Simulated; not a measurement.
# RbLaO2, PBE: a self-consistent calculation at fixed positions

Program: an electronic-structure code (development build), plane waves with its own PAW datasets. The cell is a crystal's, with a point defect. It was generated, and needn't be a real material.

## Input

Lengths are in Å, energies in eV and positions fractional. Keys for the starting density, mixing and convergence are left out.

```yaml
crystal:
  lattice:
    - [3.859028, -0.044649, 0.026905]
    - [-1.968181, 3.398508, 0.065188]
    - [0.072887, -2.091792, 6.670549]
  atoms:
    - { symbol: Rb, position: [0.524007, 0.996232, 0.471733] }
    - { symbol: La, position: [0.960291, 0.954612, 0.969299] }
    - { symbol: O, position: [0.240811, 0.432168, 0.65269] }
    - { symbol: O, position: [0.787017, 0.598479, 0.326451] }
kpoints:
  mp_grid: { grid: [6, 6, 3], shift: [0.0, 0.0, 0.0] }
magnetization:
  spin_polarized: false
scf:
  occupations: { method: fermi_dirac }
  lower_state_search: "off"
hamiltonian:
  pseudopotentials: { kind: paw }
  xc: pbe
basis:
  ecutwfc: 420
```

## Result

- Free energy: -10649.8968 eV per cell, -2662.4742 eV per atom (its zero depends on the PAW datasets)
- Energy extrapolated to zero smearing: -10649.8443 eV per cell
- Valence electrons: 32
- k-points at the start of the run: 56
- Spin: not polarised

Electrons near each atom are the smooth valence density's integral over a sphere (radii in Å: Rb 1.40, La 1.40, O 0.95). The spheres may overlap, only waves up to 11 Å⁻¹ are summed, and the values aren't ionic charges.

| Atom | Electrons |
|---|---|
| Rb 1 | 7.70 |
| La 2 | 8.04 |
| O 3 | 5.41 |
| O 4 | 5.42 |

Long-wave Fourier components of the smooth valence density, as the integral over the cell of the density times exp(-iG·r), in electrons:

| h k l | d, Å | Re | Im |
|---|---|---|---|
| 0 0 1 | 6.717 | -5.16 | -0.10 |
| 0 0 2 | 3.358 | 4.38 | 2.87 |
| 1 -1 0 | 3.342 | 3.46 | 0.68 |
| 0 1 -1 | 3.301 | 0.04 | 1.15 |
| 1 0 0 | 3.290 | 1.10 | 1.71 |
| 0 1 0 | 3.245 | 0.74 | 2.17 |
| 1 -1 1 | 3.197 | -0.36 | 0.02 |
| 1 0 -1 | 3.116 | 0.00 | 0.14 |
| 1 -1 -1 | 2.823 | 12.5 | -2.43 |
| 1 0 1 | 2.816 | 13.8 | 1.47 |
| 0 1 -2 | 2.743 | 13.9 | -3.18 |
| 0 1 1 | 2.649 | 6.45 | 0.57 |
| 1 -1 2 | 2.578 | 4.55 | 1.12 |
| 1 0 -2 | 2.517 | 6.07 | -0.16 |

This state isn't known to be the ground state.
